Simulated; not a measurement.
# As2B2O8, a composed functional: a self-consistent calculation at fixed positions

Program: an electronic-structure code (development build), plane waves with its own PAW datasets. The cell is a slab in vacuum. It was generated, and needn't be a real material.

## Input

Lengths are in Å, energies in eV and positions fractional. Keys for the starting density, mixing and convergence are left out.

```yaml
crystal:
  lattice:
    - [4.587391, 0.0, 0.0]
    - [0.012412, -4.500802, 0.0]
    - [0.0, 0.0, 23.0715931]
  atoms:
    - { symbol: As, position: [0.075951, 0.069489, 0.36841843] }
    - { symbol: As, position: [0.584968, 0.586683, 0.51764098] }
    - { symbol: B, position: [0.590059, 0.077619, 0.44648499] }
    - { symbol: B, position: [0.087622, 0.568316, 0.59847443] }
    - { symbol: O, position: [0.731958, 0.831204, 0.47668657] }
    - { symbol: O, position: [0.270605, 0.335593, 0.63158158] }
    - { symbol: O, position: [0.328891, 0.914475, 0.41561992] }
    - { symbol: O, position: [0.863863, 0.425108, 0.56735277] }
    - { symbol: O, position: [0.413721, 0.326823, 0.4768867] }
    - { symbol: O, position: [0.948651, 0.835302, 0.62954295] }
    - { symbol: O, position: [0.811186, 0.238915, 0.41145132] }
    - { symbol: O, position: [0.333397, 0.720952, 0.56183809] }
kpoints:
  mp_grid: { grid: [4, 4, 1], shift: [0.0, 0.5, 0.0] }
magnetization:
  spin_polarized: false
scf:
  occupations: { method: fermi_dirac }
  lower_state_search: "off"
hamiltonian:
  pseudopotentials: { kind: paw }
  xc: { exchange: r2scan, correlation: pbe }
efield:
  axis: 3
  dipole_correction: true
basis:
  ecutwfc: 500
```

## Result

- Free energy: -14580.7962 eV per cell, -1215.0663 eV per atom (its zero depends on the PAW datasets)
- Energy extrapolated to zero smearing: -14580.6485 eV per cell
- Valence electrons: 84
- k-points at the start of the run: 8
- Spin: not polarised

Electrons near each atom are the smooth valence density's integral over a sphere (radii in Å: As 1.40, B 1.15, O 0.95). The spheres may overlap, only waves up to 11 Å⁻¹ are summed, and the values aren't ionic charges.

| Atom | Electrons |
|---|---|
| As 1 | 14.79 |
| As 2 | 16.69 |
| B 3 | 4.42 |
| B 4 | 4.54 |
| O 5 | 6.07 |
| O 6 | 5.39 |
| O 7 | 5.84 |
| O 8 | 5.83 |
| O 9 | 5.90 |
| O 10 | 5.40 |
| O 11 | 5.89 |
| O 12 | 5.91 |

Long-wave Fourier components of the smooth valence density, as the integral over the cell of the density times exp(-iG·r), in electrons:

| h k l | d, Å | Re | Im |
|---|---|---|---|
| 0 0 1 | 23.072 | -71.1 | -2.89 |
| 0 0 2 | 11.536 | 39.9 | 3.81 |
| 0 0 3 | 7.691 | -7.48 | -2.16 |
| 0 0 4 | 5.768 | -11.0 | -1.05 |
| 0 0 5 | 4.614 | 10.9 | 4.15 |
| 1 0 0 | 4.587 | -0.08 | -0.87 |
| 0 1 0 | 4.501 | 0.18 | 1.07 |
| 1 0 1 | 4.499 | 4.44 | -5.13 |
| 1 0 -1 | 4.499 | 5.59 | 1.10 |
| 0 1 1 | 4.418 | -4.18 | -18.2 |
| 0 1 -1 | 4.418 | 10.7 | 12.4 |
| 1 0 2 | 4.263 | -15.7 | 12.1 |
| 1 0 -2 | 4.263 | -16.8 | 5.03 |
| 0 1 2 | 4.193 | 0.43 | 30.4 |

This state isn't known to be the ground state.
